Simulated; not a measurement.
# K2S8Ce2Si2, r2SCAN: a self-consistent calculation at fixed positions

Program: an electronic-structure code (development build), plane waves with its own PAW datasets. The cell is strained, with displaced atoms. It was generated, and needn't be a real material.

## Input

Lengths are in Å, energies in eV and positions fractional. Keys for the starting density, mixing and convergence are left out.

```yaml
crystal:
  lattice:
    - [6.519801, 0.056356, 0.011622]
    - [0.056966, 6.435949, 0.107599]
    - [-2.599036, 0.112498, 8.169011]
  atoms:
    - { symbol: K, position: [0.747945, 0.284347, 0.93127] }
    - { symbol: K, position: [0.301367, 0.781579, 0.073938] }
    - { symbol: S, position: [0.992263, 0.012062, 0.255287] }
    - { symbol: S, position: [0.995316, 0.480336, 0.727516] }
    - { symbol: S, position: [0.005752, 0.979934, 0.746173] }
    - { symbol: S, position: [0.967617, 0.486263, 0.289086] }
    - { symbol: Ce, position: [0.758439, 0.217743, 0.452623] }
    - { symbol: Ce, position: [0.224771, 0.748433, 0.550536] }
    - { symbol: Si, position: [0.196372, 0.257076, 0.317946] }
    - { symbol: Si, position: [0.830057, 0.768898, 0.689245] }
    - { symbol: S, position: [0.392905, 0.255097, 0.143458] }
    - { symbol: S, position: [0.591411, 0.764143, 0.829078] }
    - { symbol: S, position: [0.391088, 0.268358, 0.554097] }
    - { symbol: S, position: [0.593928, 0.76265, 0.433777] }
kpoints:
  mp_grid: { grid: [3, 3, 3], shift: [0.5, 0.5, 0.0] }
magnetization:
  spin_polarized: false
scf:
  occupations: { method: fermi_dirac }
  lower_state_search: standard
hamiltonian:
  pseudopotentials: { kind: paw }
  xc: r2scan
basis:
  ecutwfc: 500
```

## Result

- Free energy: -24808.6310 eV per cell, -1772.0451 eV per atom (its zero depends on the PAW datasets)
- Energy extrapolated to zero smearing: -24808.3529 eV per cell
- Valence electrons: 98
- k-points at the start of the run: 14
- Spin: not polarised

Electrons near each atom are the smooth valence density's integral over a sphere (radii in Å: K 1.40, S 1.32, Ce 1.40, Si 1.40). The spheres may overlap, only waves up to 11 Å⁻¹ are summed, and the values aren't ionic charges.

| Atom | Electrons |
|---|---|
| K 1 | 7.84 |
| K 2 | 7.83 |
| S 3 | 5.54 |
| S 4 | 5.50 |
| S 5 | 5.83 |
| S 6 | 5.58 |
| Ce 7 | 9.25 |
| Ce 8 | 9.24 |
| Si 9 | 4.39 |
| Si 10 | 4.64 |
| S 11 | 5.35 |
| S 12 | 5.40 |
| S 13 | 5.54 |
| S 14 | 5.39 |

Long-wave Fourier components of the smooth valence density, as its integral over the cell times exp(-iG·r), in electrons:

| h k l | d, Å | Re | Im |
|---|---|---|---|
| 0 0 1 | 8.170 | -14.0 | 0.20 |
| 0 1 0 | 6.433 | 1.93 | -0.58 |
| 1 0 0 | 6.215 | 5.42 | 0.79 |
| 1 0 -1 | 5.874 | 2.84 | -1.64 |
| 0 1 1 | 5.138 | -8.59 | -1.89 |
| 0 1 -1 | 4.974 | 8.44 | 0.92 |
| 1 1 0 | 4.530 | 13.1 | -2.95 |
| 1 -1 0 | 4.411 | -13.6 | 1.12 |
| 1 0 1 | 4.353 | -9.19 | 1.36 |
| 1 1 -1 | 4.341 | 2.29 | -6.14 |
| 1 -1 -1 | 4.335 | -0.48 | -1.82 |
| 0 0 2 | 4.085 | 3.85 | 0.35 |
| 1 0 -2 | 4.015 | 4.45 | -2.67 |
| 1 1 1 | 3.668 | 1.59 | -5.04 |

This state isn't known to be the ground state.
